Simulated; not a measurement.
# O8WHCuLi2, r2SCAN: a self-consistent calculation at fixed positions

Program: an electronic-structure code (development build), plane waves with its own PAW datasets. The cell is a crystal's, with a point defect. It was generated, and needn't be a real material.

## Input

Lengths are in Å, energies in eV and positions fractional. Keys for the starting density, mixing and convergence are left out.

```yaml
crystal:
  lattice:
    - [4.910949, -0.049303, 0.035742]
    - [2.157272, 4.861938, 0.045938]
    - [0.427714, 1.919586, 5.461392]
  atoms:
    - { symbol: O, position: [0.249952, 0.290218, 0.096824] }
    - { symbol: O, position: [0.751238, 0.701412, 0.915107] }
    - { symbol: W, position: [0.242886, 0.990098, 0.337375] }
    - { symbol: H, position: [0.668836, 0.037036, 0.667469] }
    - { symbol: Cu, position: [0.506946, 0.5065, 0.979187] }
    - { symbol: O, position: [0.846809, 0.255597, 0.329805] }
    - { symbol: O, position: [0.176689, 0.765143, 0.654867] }
    - { symbol: Li, position: [0.940335, 0.599053, 0.237052] }
    - { symbol: Li, position: [0.042351, 0.442697, 0.793026] }
    - { symbol: O, position: [0.285189, 0.712116, 0.209754] }
    - { symbol: O, position: [0.779682, 0.225609, 0.80102] }
    - { symbol: O, position: [0.634636, 0.776282, 0.43305] }
    - { symbol: O, position: [0.322897, 0.17653, 0.571297] }
kpoints:
  mp_grid: { grid: [4, 4, 4], shift: [0.0, 0.5, 0.5] }
magnetization:
  spin_polarized: false
scf:
  occupations: { method: fermi_dirac }
  lower_state_search: "off"
hamiltonian:
  pseudopotentials: { kind: paw }
  xc: r2scan
basis:
  ecutwfc: 500
```

## Result

- Free energy: -21991.4314 eV per cell, -1691.6486 eV per atom (its zero depends on the PAW datasets)
- Energy extrapolated to zero smearing: -21991.2133 eV per cell
- Valence electrons: 88
- k-points at the start of the run: 32
- Spin: not polarised

Electrons near each atom are the smooth valence density's integral over a sphere (radii in Å: O 0.95, W 1.40, H 0.66, Cu 1.40, Li 1.40). The spheres may overlap, only waves up to 11 Å⁻¹ are summed, and the values aren't ionic charges.

| Atom | Electrons |
|---|---|
| O 1 | 5.90 |
| O 2 | 5.51 |
| W 3 | 14.24 |
| H 4 | 0.36 |
| Cu 5 | 18.89 |
| O 6 | 5.61 |
| O 7 | 5.59 |
| Li 8 | 3.77 |
| Li 9 | 3.97 |
| O 10 | 5.77 |
| O 11 | 5.33 |
| O 12 | 5.66 |
| O 13 | 5.45 |

Long-wave Fourier components of the smooth valence density, as its integral over the cell times exp(-iG·r), in electrons:

| h k l | d, Å | Re | Im |
|---|---|---|---|
| 0 0 1 | 5.446 | 8.36 | -7.11 |
| 0 1 0 | 4.596 | -9.68 | 2.00 |
| 1 0 0 | 4.499 | -12.6 | -9.48 |
| 0 1 1 | 4.302 | -25.3 | -7.62 |
| 1 1 0 | 4.132 | 12.3 | -14.1 |
| 1 1 1 | 3.761 | 2.25 | 6.78 |
| 1 0 -1 | 3.588 | -1.83 | 7.19 |
| 1 0 1 | 3.360 | -21.7 | 5.14 |
| 0 1 -1 | 3.042 | -25.3 | 4.46 |
| 1 1 -1 | 2.963 | 20.3 | 3.33 |
| 0 1 2 | 2.793 | -14.3 | 1.92 |
| 0 0 2 | 2.723 | 4.91 | 9.24 |
| 1 -1 0 | 2.722 | 9.34 | -3.62 |
| 1 -1 -1 | 2.710 | 16.7 | 3.04 |

This state isn't known to be the ground state.
